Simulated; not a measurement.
# I2Zn2O8H2, PBEsol: a self-consistent calculation at fixed positions

Program: an electronic-structure code (development build), plane waves with its own PAW datasets. The cell is a slab in vacuum. It was generated, and needn't be a real material.

## Input

Lengths are in Å, energies in eV and positions fractional. Keys for the starting density, mixing and convergence are left out.

```yaml
crystal:
  lattice:
    - [6.158758, 0.0, 0.0]
    - [1.793377, -4.320043, 0.0]
    - [0.0, 0.0, 22.01096414]
  atoms:
    - { symbol: I, position: [0.396093, 0.77072, 0.53137039] }
    - { symbol: I, position: [0.614429, 0.160532, 0.38677936] }
    - { symbol: Zn, position: [0.013357, 0.468356, 0.60371492] }
    - { symbol: Zn, position: [0.007699, 0.459696, 0.45981327] }
    - { symbol: O, position: [0.120479, 0.702134, 0.53232173] }
    - { symbol: O, position: [0.890745, 0.808033, 0.38760814] }
    - { symbol: O, position: [0.316934, 0.041795, 0.46893677] }
    - { symbol: O, position: [0.700526, 0.35957, 0.61382882] }
    - { symbol: O, position: [0.322155, 0.580185, 0.46877285] }
    - { symbol: O, position: [0.693583, 0.895656, 0.61382729] }
    - { symbol: O, position: [0.182758, 0.208122, 0.38808381] }
    - { symbol: O, position: [0.831776, 0.388863, 0.53114519] }
    - { symbol: H, position: [0.333054, 0.034679, 0.38617118] }
    - { symbol: H, position: [0.680844, 0.364064, 0.52989742] }
kpoints:
  mp_grid: { grid: [3, 4, 1], shift: [0.0, 0.0, 0.0] }
magnetization:
  spin_polarized: false
scf:
  occupations: { method: fermi_dirac, width: 0.0162 }
  lower_state_search: "off"
hamiltonian:
  pseudopotentials: { kind: paw }
  xc: pbesol
efield:
  axis: 3
  dipole_correction: true
  amplitude: 0.286
basis:
  ecutwfc: 420
```

## Result

- Free energy: -25918.8154 eV per cell, -1851.3440 eV per atom (its zero depends on the PAW datasets)
- Energy extrapolated to zero smearing: -25918.8109 eV per cell
- Valence electrons: 108
- k-points at the start of the run: 7
- Spin: not polarised

Electrons near each atom are the smooth valence density's integral over a sphere (radii in Å: I 1.40, Zn 1.40, O 0.95, H 0.66). The spheres may overlap, only waves up to 11 Å⁻¹ are summed, and the values aren't ionic charges.

| Atom | Electrons |
|---|---|
| I 1 | 16.17 |
| I 2 | 15.23 |
| Zn 3 | 11.02 |
| Zn 4 | 11.39 |
| O 5 | 5.69 |
| O 6 | 5.58 |
| O 7 | 5.72 |
| O 8 | 5.26 |
| O 9 | 5.72 |
| O 10 | 5.24 |
| O 11 | 5.73 |
| O 12 | 5.78 |
| H 13 | 1.09 |
| H 14 | 1.04 |

Long-wave Fourier components of the smooth valence density, as its integral over the cell times exp(-iG·r), in electrons:

| h k l | d, Å | Re | Im |
|---|---|---|---|
| 0 0 1 | 22.011 | -93.3 | -3.83 |
| 0 0 2 | 11.005 | 56.5 | 4.84 |
| 0 0 3 | 7.337 | -15.3 | -2.25 |
| 1 0 0 | 5.688 | 3.42 | -0.46 |
| 1 0 1 | 5.507 | -5.86 | 8.32 |
| 1 0 -1 | 5.507 | -0.52 | 0.23 |
| 0 0 4 | 5.503 | -12.8 | -2.24 |
| 1 0 2 | 5.053 | 6.59 | -18.7 |
| 1 0 -2 | 5.053 | -2.02 | -7.91 |
| 1 0 3 | 4.495 | -4.82 | 24.9 |
| 1 0 -3 | 4.495 | 3.98 | 19.1 |
| 0 0 5 | 4.402 | 19.3 | 5.85 |
| 1 1 0 | 4.332 | -11.9 | -1.13 |
| 0 1 0 | 4.320 | -11.2 | -1.66 |

This state isn't known to be the ground state.
